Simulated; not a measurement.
# TlO2H2, r2SCAN: a self-consistent calculation at fixed positions

Program: an electronic-structure code (development build), plane waves with its own PAW datasets. The system is an isolated atom, molecule or cluster in a periodic box.

## Input

Lengths are in Å, energies in eV and positions fractional. Keys for the starting density, mixing and convergence are left out.

```yaml
crystal:
  lattice:
    - [12.025756, 0.0, 0.0]
    - [0.0, 13.257404, 0.0]
    - [0.0, 0.0, 12.83759]
  atoms:
    - { symbol: Tl, position: [0.458677382, 0.584646654, 0.590346299] }
    - { symbol: O, position: [0.560505596, 0.614582283, 0.43967845] }
    - { symbol: H, position: [0.575108767, 0.556595461, 0.3980216] }
    - { symbol: O, position: [0.424891233, 0.42759149, 0.6019784] }
    - { symbol: H, position: [0.449625067, 0.385417717, 0.550946373] }
kpoints:
  mp_grid: { grid: [1, 1, 1], shift: [0.0, 0.0, 0.0] }
magnetization:
  spin_polarized: true
scf:
  occupations: { method: fermi_dirac, width: 0.0222 }
hamiltonian:
  pseudopotentials: { kind: paw }
  xc: r2scan
basis:
  ecutwfc: 500
```

## Result

- Free energy: -12623.9347 eV per cell, -2524.7869 eV per atom (its zero depends on the PAW datasets)
- Energy extrapolated to zero smearing: -12623.9347 eV per cell
- Valence electrons: 27
- k-points at the start of the run: 1
- Spin: collinear
- Total spin moment of the cell: about -1.0 μB

Electrons near each atom are the smooth valence density's integral over a sphere (radii in Å: Tl 1.40, O 0.95, H 0.66). The spheres may overlap, only waves up to 11 Å⁻¹ are summed, and the values aren't ionic charges. The spin moments are the program's own, from other spheres that don't overlap.

| Atom | Electrons | Spin moment, μB |
|---|---|---|
| Tl 1 | 11.18 | -0.06 |
| O 2 | 5.71 | -0.13 |
| H 3 | 1.10 | 0.00 |
| O 4 | 5.83 | -0.06 |
| H 5 | 1.21 | 0.00 |

Long-wave Fourier components of the smooth valence density, as its integral over the cell times exp(-iG·r), in electrons:

| h k l | d, Å | Re | Im |
|---|---|---|---|
| 0 1 0 | 13.257 | -22.1 | 7.28 |
| 0 0 1 | 12.838 | -22.4 | 7.73 |
| 1 0 0 | 12.026 | -24.5 | -3.51 |
| 0 1 1 | 9.222 | 18.7 | -13.1 |
| 0 1 -1 | 9.222 | 18.0 | 0.42 |
| 1 1 0 | 8.907 | 18.5 | -3.58 |
| 1 -1 0 | 8.907 | 21.6 | 10.1 |
| 1 0 1 | 8.777 | 24.7 | -4.45 |
| 1 0 -1 | 8.777 | 15.9 | 9.58 |
| 1 1 1 | 7.318 | -19.1 | 10.3 |
| 1 1 -1 | 7.318 | -11.4 | -3.24 |
| 1 -1 1 | 7.318 | -21.5 | -2.82 |
| 1 -1 -1 | 7.318 | -14.5 | -13.9 |
| 0 2 0 | 6.629 | 10.3 | -10.4 |

This state isn't known to be the ground state.
